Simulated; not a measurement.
# O4Na2Cu2, PBEsol: a self-consistent calculation at fixed positions

Program: an electronic-structure code (development build), plane waves with its own PAW datasets. The cell matches entry 1527508 of the Crystallography Open Database, at 1.029 times its volume per atom.

## Input

Lengths are in Å, energies in eV and positions fractional. Keys for the starting density, mixing and convergence are left out.

```yaml
crystal:
  lattice:
    - [-1.38732723, 5.29561767, 0.0]
    - [-5.54971267, 5.26173093, 3.2068239]
    - [1.38546986, -0.03388674, 3.2068239]
  atoms:
    - { symbol: O, position: [0.0575, 0.1725, 0.7475] }
    - { symbol: O, position: [0.5575, 0.6725, 0.2475] }
    - { symbol: O, position: [0.4425, 0.3275, 0.7525] }
    - { symbol: O, position: [0.9425, 0.8275, 0.2525] }
    - { symbol: Na, position: [0.25, 0.25, 0.25] }
    - { symbol: Na, position: [0.75, 0.75, 0.75] }
    - { symbol: Cu, position: [0.0, 0.0, 0.0], spin: 1, spin_axis: [-0.87117, 0.05128, 0.48829] }
    - { symbol: Cu, position: [0.5, 0.5, 0.5], spin: 1, spin_axis: [-0.73499, -0.51051, -0.44628] }
kpoints:
  mp_grid: { grid: [6, 4, 5], shift: [0.0, 0.5, 0.0] }
magnetization:
  noncollinear: true
  spin_orbit: false
scf:
  occupations: { method: fermi_dirac }
hamiltonian:
  pseudopotentials: { kind: paw }
  xc: pbesol
basis:
  ecutwfc: 420
```

## Result

- Free energy: -18370.4386 eV per cell, -2296.3048 eV per atom (its zero depends on the PAW datasets)
- Energy extrapolated to zero smearing: -18370.4252 eV per cell
- Valence electrons: 80
- k-points at the start of the run: 60
- Spin: spinor wavefunctions, with every site's spin moment under 0.01 μB

Electrons near each atom are the smooth valence density's integral over a sphere (radii in Å: O 0.95, Na 1.40, Cu 1.40). The spheres may overlap, only waves up to 11 Å⁻¹ are summed, and the values aren't ionic charges.

| Atom | Electrons |
|---|---|
| O 1 | 5.60 |
| O 2 | 5.60 |
| O 3 | 5.60 |
| O 4 | 5.60 |
| Na 5 | 8.47 |
| Na 6 | 8.47 |
| Cu 7 | 19.56 |
| Cu 8 | 19.56 |

Long-wave Fourier components of the smooth valence density, as its integral over the cell times exp(-iG·r), in electrons:

| h k l | d, Å | Re | Im |
|---|---|---|---|
| 1 1 0 | 5.295 | 21.1 | 0.00 |
| 0 1 1 | 3.207 | 32.0 | 0.00 |
| 1 0 -1 | 2.756 | 34.2 | 0.00 |
| 1 2 1 | 2.730 | 49.8 | 0.00 |
| 2 2 0 | 2.648 | 23.8 | 0.00 |
| 0 2 0 | 2.478 | 5.30 | 0.00 |
| 1 2 -1 | 2.478 | 5.30 | 0.00 |
| 1 3 0 | 2.474 | 24.7 | 0.00 |
| 0 1 -1 | 2.473 | 24.7 | 0.00 |
| 1 -1 0 | 2.069 | 43.8 | 0.00 |
| 2 3 -1 | 2.069 | 43.8 | 0.00 |
| 2 4 0 | 2.061 | 16.6 | 0.00 |
| 1 0 1 | 2.061 | 16.6 | 0.00 |
| 2 1 -1 | 2.052 | 0.40 | 0.00 |

This state isn't known to be the ground state.
